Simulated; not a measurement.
# NiCl2, PBE: a self-consistent calculation at fixed positions

Program: an electronic-structure code (development build), plane waves with its own PAW datasets. The cell is a known structure type with other elements put in, then strained and with its atoms displaced. It was generated, and needn't be a real material.

## Input

Lengths are in Å, energies in eV and positions fractional. Keys for the starting density, mixing and convergence are left out.

```yaml
crystal:
  lattice:
    - [3.639903, 0.001996, 0.001042]
    - [-1.818223, 3.146408, -0.016315]
    - [0.001479, -0.025885, 5.19651]
  atoms:
    - { symbol: Ni, position: [0.996309, 0.020453, 0.002299] }
    - { symbol: Cl, position: [0.336958, 0.667405, 0.261073] }
    - { symbol: Cl, position: [0.665683, 0.327292, 0.748181] }
kpoints:
  mp_grid: { grid: [6, 6, 4], shift: [0.5, 0.5, 0.5] }
magnetization:
  spin_polarized: false
scf:
  occupations: { method: fermi_dirac }
  lower_state_search: "off"
hamiltonian:
  pseudopotentials: { kind: paw }
  xc: pbe
basis:
  ecutwfc: 420
```

## Result

- Free energy: -7999.7379 eV per cell, -2666.5793 eV per atom (its zero depends on the PAW datasets)
- Energy extrapolated to zero smearing: -7999.6313 eV per cell
- Valence electrons: 32
- k-points at the start of the run: 72
- Spin: not polarised

Electrons near each atom are the smooth valence density's integral over a sphere (radii in Å: Ni 1.38, Cl 1.28). The spheres may overlap, only waves up to 11 Å⁻¹ are summed, and the values aren't ionic charges.

| Atom | Electrons |
|---|---|
| Ni 1 | 17.18 |
| Cl 2 | 6.16 |
| Cl 3 | 6.16 |

Long-wave Fourier components of the smooth valence density, as its integral over the cell times exp(-iG·r), in electrons:

| h k l | d, Å | Re | Im |
|---|---|---|---|
| 0 0 1 | 5.196 | 15.6 | -0.22 |
| 1 0 0 | 3.152 | 10.0 | 0.35 |
| 1 -1 0 | 3.150 | 9.90 | 2.19 |
| 0 1 0 | 3.147 | 10.1 | -1.83 |
| 0 1 -1 | 2.704 | 7.69 | -1.71 |
| 1 0 -1 | 2.701 | 17.9 | 0.59 |
| 1 -1 1 | 2.700 | 17.8 | 1.48 |
| 1 0 1 | 2.690 | 7.89 | 0.30 |
| 1 -1 -1 | 2.687 | 7.69 | 2.11 |
| 0 1 1 | 2.680 | 17.8 | -1.89 |
| 0 0 2 | 2.598 | 7.14 | -0.04 |
| 0 1 -2 | 2.014 | 12.0 | -0.95 |
| 1 -1 2 | 2.010 | 11.7 | 1.21 |
| 1 0 -2 | 2.009 | 11.8 | 0.61 |

This state isn't known to be the ground state.
